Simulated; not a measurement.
# Mg2In2, r2SCAN: a self-consistent calculation at fixed positions

Program: an electronic-structure code (development build), plane waves with its own PAW datasets. The cell is a known structure type with other elements put in, at an estimated volume, with no exact symmetry. It was generated, and needn't be a real material.

## Input

Lengths are in Å, energies in eV and positions fractional. Keys for the starting density, mixing and convergence are left out.

```yaml
crystal:
  lattice:
    - [4.58007218, -0.00937455, 0.13529292]
    - [-0.00937455, 4.80628144, 0.07385741]
    - [0.12973925, 0.07082528, 4.43900226]
  atoms:
    - { symbol: Mg, position: [0.894194, 0.500677, 0.467051] }
    - { symbol: Mg, position: [0.585585, 0.992962, 0.523078] }
    - { symbol: In, position: [0.015109, 0.994082, 0.075045] }
    - { symbol: In, position: [0.602285, 0.423294, 0.014096] }
kpoints:
  mp_grid: { grid: [4, 4, 4], shift: [0.0, 0.5, 0.5] }
magnetization:
  spin_polarized: false
scf:
  occupations: { method: cold, width: 0.0142 }
  lower_state_search: "off"
hamiltonian:
  pseudopotentials: { kind: paw }
  xc: r2scan
basis:
  ecutwfc: 500
```

## Result

- Free energy: -15075.3945 eV per cell, -3768.8486 eV per atom (its zero depends on the PAW datasets)
- Energy extrapolated to zero smearing: -15075.3945 eV per cell
- Valence electrons: 46
- k-points at the start of the run: 32
- Spin: not polarised

Electrons near each atom are the smooth valence density's integral over a sphere (radii in Å: Mg 1.40, In 1.40). The spheres may overlap, only waves up to 11 Å⁻¹ are summed, and the values aren't ionic charges.

| Atom | Electrons |
|---|---|
| Mg 1 | 9.05 |
| Mg 2 | 8.90 |
| In 3 | 11.50 |
| In 4 | 11.59 |

Long-wave Fourier components of the smooth valence density, as the integral over the cell of the density times exp(-iG·r), in electrons:

| h k l | d, Å | Re | Im |
|---|---|---|---|
| 0 1 0 | 4.804 | 1.13 | -3.96 |
| 1 0 0 | 4.574 | 1.33 | 14.5 |
| 0 0 1 | 4.432 | 2.48 | -5.89 |
| 1 -1 0 | 3.322 | -0.16 | -9.11 |
| 0 1 1 | 3.310 | -0.24 | -4.35 |
| 1 1 0 | 3.304 | 4.13 | -2.83 |
| 1 0 1 | 3.281 | 1.82 | -9.27 |
| 0 1 -1 | 3.208 | 0.18 | -3.28 |
| 1 0 -1 | 3.093 | 0.80 | 0.94 |
| 1 1 1 | 2.734 | 22.4 | -4.09 |
| 1 -1 1 | 2.685 | 17.2 | -9.45 |
| 1 -1 -1 | 2.632 | 21.5 | -3.32 |
| 1 1 -1 | 2.571 | 24.3 | 2.73 |
| 0 2 0 | 2.402 | 22.0 | 5.86 |

This state isn't known to be the ground state.
